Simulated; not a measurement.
# Ag3TeBr4, PBE: a self-consistent calculation at fixed positions

Program: an electronic-structure code (development build), plane waves with its own PAW datasets. The cell is a crystal's, with a point defect. It was generated, and needn't be a real material.

## Input

Lengths are in Å, energies in eV and positions fractional. Keys for the starting density, mixing and convergence are left out.

```yaml
crystal:
  lattice:
    - [-3.002051, 0.011971, 3.002044]
    - [3.055647, -6.104755, 3.031698]
    - [2.980119, 6.053169, 3.004054]
  atoms:
    - { symbol: Ag, position: [0.982522, 0.008014, 0.981604] }
    - { symbol: Ag, position: [0.026644, 0.494367, 0.48296] }
    - { symbol: Ag, position: [0.499509, 0.980595, 0.536092] }
    - { symbol: Te, position: [0.522796, 0.538082, 0.013568] }
    - { symbol: Br, position: [0.971041, 0.24908, 0.752088] }
    - { symbol: Br, position: [0.014834, 0.732051, 0.230286] }
    - { symbol: Br, position: [0.515438, 0.256328, 0.246048] }
    - { symbol: Br, position: [0.47943, 0.754993, 0.7308] }
kpoints:
  mp_grid: { grid: [4, 3, 3], shift: [0.5, 0.0, 0.5] }
magnetization:
  spin_polarized: false
scf:
  occupations: { method: fermi_dirac }
  lower_state_search: "off"
hamiltonian:
  pseudopotentials: { kind: paw }
  xc: pbe
basis:
  ecutwfc: 420
```

## Result

- Free energy: -40884.0102 eV per cell, -5110.5013 eV per atom (its zero depends on the PAW datasets)
- Energy extrapolated to zero smearing: -40883.9529 eV per cell
- Valence electrons: 101
- k-points at the start of the run: 18
- Spin: not polarised

Electrons near each atom are the smooth valence density's integral over a sphere (radii in Å: Ag 1.40, Te 1.40, Br 1.40). The spheres may overlap, only waves up to 11 Å⁻¹ are summed, and the values aren't ionic charges.

| Atom | Electrons |
|---|---|
| Ag 1 | 17.78 |
| Ag 2 | 17.79 |
| Ag 3 | 17.88 |
| Te 4 | 13.95 |
| Br 5 | 6.00 |
| Br 6 | 6.02 |
| Br 7 | 6.00 |
| Br 8 | 6.06 |

Long-wave Fourier components of the smooth valence density, as its integral over the cell times exp(-iG·r), in electrons:

| h k l | d, Å | Re | Im |
|---|---|---|---|
| 0 1 0 | 7.026 | 2.84 | 3.86 |
| 0 0 1 | 6.946 | -2.65 | 2.87 |
| 0 1 -1 | 6.079 | 4.14 | -9.00 |
| 0 1 1 | 4.268 | 3.72 | 9.23 |
| 1 0 0 | 4.245 | 2.99 | 1.02 |
| 0 2 -1 | 3.678 | -2.44 | -13.2 |
| 0 1 -2 | 3.644 | -0.50 | 7.31 |
| 1 -1 0 | 3.639 | -5.46 | 7.89 |
| 1 1 0 | 3.628 | -2.42 | -3.07 |
| 1 0 1 | 3.628 | 3.65 | 3.47 |
| 1 0 -1 | 3.617 | 4.57 | 7.54 |
| 0 2 0 | 3.513 | 36.2 | -2.22 |
| 1 -1 1 | 3.490 | 36.7 | -3.30 |
| 0 0 2 | 3.473 | 35.7 | -3.54 |

This state isn't known to be the ground state.
